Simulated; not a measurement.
# Sr4Br8, revPBE: a self-consistent calculation at fixed positions

Program: an electronic-structure code (development build), plane waves with its own PAW datasets. The cell is a slab in vacuum. It was generated, and needn't be a real material.

## Input

Lengths are in Å, energies in eV and positions fractional. Keys for the starting density, mixing and convergence are left out.

```yaml
crystal:
  lattice:
    - [7.807259, 0.0, 0.0]
    - [-0.073024, -4.725497, 0.0]
    - [0.0, 0.0, 17.142497]
  atoms:
    - { symbol: Sr, position: [0.221681, 0.249242, 0.461546] }
    - { symbol: Sr, position: [0.78768, 0.784434, 0.358698] }
    - { symbol: Sr, position: [0.735882, 0.220025, 0.083019] }
    - { symbol: Sr, position: [0.267607, 0.803814, 0.209315] }
    - { symbol: Br, position: [0.359564, 0.212945, 0.088867] }
    - { symbol: Br, position: [0.65394, 0.775712, 0.182129] }
    - { symbol: Br, position: [0.871019, 0.204514, 0.43496] }
    - { symbol: Br, position: [0.17222, 0.662042, 0.36476] }
    - { symbol: Br, position: [0.05032, 0.810505, 0.039998] }
    - { symbol: Br, position: [0.945716, 0.390443, 0.210992] }
    - { symbol: Br, position: [0.501268, 0.73208, 0.51388] }
    - { symbol: Br, position: [0.460337, 0.271804, 0.319375] }
kpoints:
  mp_grid: { grid: [3, 4, 1], shift: [0.5, 0.5, 0.0] }
magnetization:
  spin_polarized: false
scf:
  occupations: { method: fermi_dirac }
  lower_state_search: "off"
hamiltonian:
  pseudopotentials: { kind: paw }
  xc: revpbe
basis:
  ecutwfc: 420
```

## Result

- Free energy: -36517.8119 eV per cell, -3043.1510 eV per atom (its zero depends on the PAW datasets)
- Energy extrapolated to zero smearing: -36517.8119 eV per cell
- Valence electrons: 96
- k-points at the start of the run: 6
- Spin: not polarised

Electrons near each atom are the smooth valence density's integral over a sphere (radii in Å: Sr 1.40, Br 1.40). The spheres may overlap, only waves up to 11 Å⁻¹ are summed, and the values aren't ionic charges.

| Atom | Electrons |
|---|---|
| Sr 1 | 8.10 |
| Sr 2 | 8.12 |
| Sr 3 | 8.04 |
| Sr 4 | 8.01 |
| Br 5 | 6.15 |
| Br 6 | 6.23 |
| Br 7 | 6.32 |
| Br 8 | 6.30 |
| Br 9 | 6.07 |
| Br 10 | 6.17 |
| Br 11 | 6.07 |
| Br 12 | 6.15 |

Long-wave Fourier components of the smooth valence density, as its integral over the cell times exp(-iG·r), in electrons:

| h k l | d, Å | Re | Im |
|---|---|---|---|
| 0 0 1 | 17.142 | -8.07 | -55.5 |
| 0 0 2 | 8.571 | 7.01 | -1.16 |
| 1 0 0 | 7.806 | 0.94 | -2.19 |
| 1 0 1 | 7.104 | 2.31 | 2.96 |
| 1 0 -1 | 7.104 | 1.62 | 5.84 |
| 1 0 2 | 5.771 | 3.97 | 4.64 |
| 1 0 -2 | 5.771 | 0.10 | -8.00 |
| 0 0 3 | 5.714 | -7.10 | -19.9 |
| 0 1 0 | 4.726 | 2.60 | 0.67 |
| 1 0 3 | 4.611 | 9.49 | -2.40 |
| 1 0 -3 | 4.611 | 1.44 | 9.56 |
| 0 1 1 | 4.556 | 6.68 | -1.45 |
| 0 1 -1 | 4.556 | 1.53 | -1.26 |
| 0 0 4 | 4.286 | -1.91 | 0.94 |

This state isn't known to be the ground state.
